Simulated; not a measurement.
# Zr2O2, a composed functional: a self-consistent calculation at fixed positions

Program: an electronic-structure code (development build), plane waves with its own PAW datasets. The cell is strained, with displaced atoms. It was generated, and needn't be a real material.

## Input

Lengths are in Å, energies in eV and positions fractional. Keys for the starting density, mixing and convergence are left out.

```yaml
crystal:
  lattice:
    - [-2.268445, 0.014627, 2.25675]
    - [2.266974, 0.061883, 2.255279]
    - [0.047256, 4.386828, 0.07651]
  atoms:
    - { symbol: Zr, position: [0.013661, 0.983621, 0.974111] }
    - { symbol: Zr, position: [0.540775, 0.447646, 0.481618] }
    - { symbol: O, position: [0.984162, 0.027465, 0.469784] }
    - { symbol: O, position: [0.478204, 0.43797, 0.043064] }
kpoints:
  mp_grid: { grid: [6, 6, 4], shift: [0.0, 0.0, 0.5] }
magnetization:
  spin_polarized: false
scf:
  occupations: { method: fermi_dirac, width: 0.0312 }
  lower_state_search: "off"
hamiltonian:
  pseudopotentials: { kind: paw }
  xc:
    exchange: { pbe: { weight: 1.0, kappa: 0.823, mu: 0.1883 } }
    correlation: pbe
basis:
  ecutwfc: 420
```

## Result

- Free energy: -9461.5841 eV per cell, -2365.3960 eV per atom (its zero depends on the PAW datasets)
- Energy extrapolated to zero smearing: -9461.5810 eV per cell
- Valence electrons: 36
- k-points at the start of the run: 72
- Spin: not polarised

Electrons near each atom are the smooth valence density's integral over a sphere (radii in Å: Zr 1.40, O 0.95). The spheres may overlap, only waves up to 11 Å⁻¹ are summed, and the values aren't ionic charges.

| Atom | Electrons |
|---|---|
| Zr 1 | 10.57 |
| Zr 2 | 10.87 |
| O 3 | 5.86 |
| O 4 | 5.86 |

Long-wave Fourier components of the smooth valence density, as its integral over the cell times exp(-iG·r), in electrons:

| h k l | d, Å | Re | Im |
|---|---|---|---|
| 0 0 1 | 4.384 | -0.15 | -1.91 |
| 1 0 0 | 3.200 | 0.20 | 0.92 |
| 0 1 0 | 3.196 | 0.60 | -3.99 |
| 0 1 1 | 2.632 | 1.43 | 3.00 |
| 1 0 1 | 2.596 | 2.13 | -0.95 |
| 1 0 -1 | 2.573 | 1.76 | -4.25 |
| 0 1 -1 | 2.535 | 2.77 | -0.29 |
| 1 -1 0 | 2.267 | 14.1 | -2.91 |
| 1 1 0 | 2.255 | 14.4 | 1.86 |
| 0 0 2 | 2.192 | 13.2 | 1.56 |
| 1 1 1 | 2.034 | -0.08 | 0.31 |
| 1 -1 -1 | 2.032 | 0.59 | 0.88 |
| 1 -1 1 | 1.997 | 0.23 | -1.63 |
| 1 1 -1 | 1.978 | -0.86 | 2.70 |

This state isn't known to be the ground state.
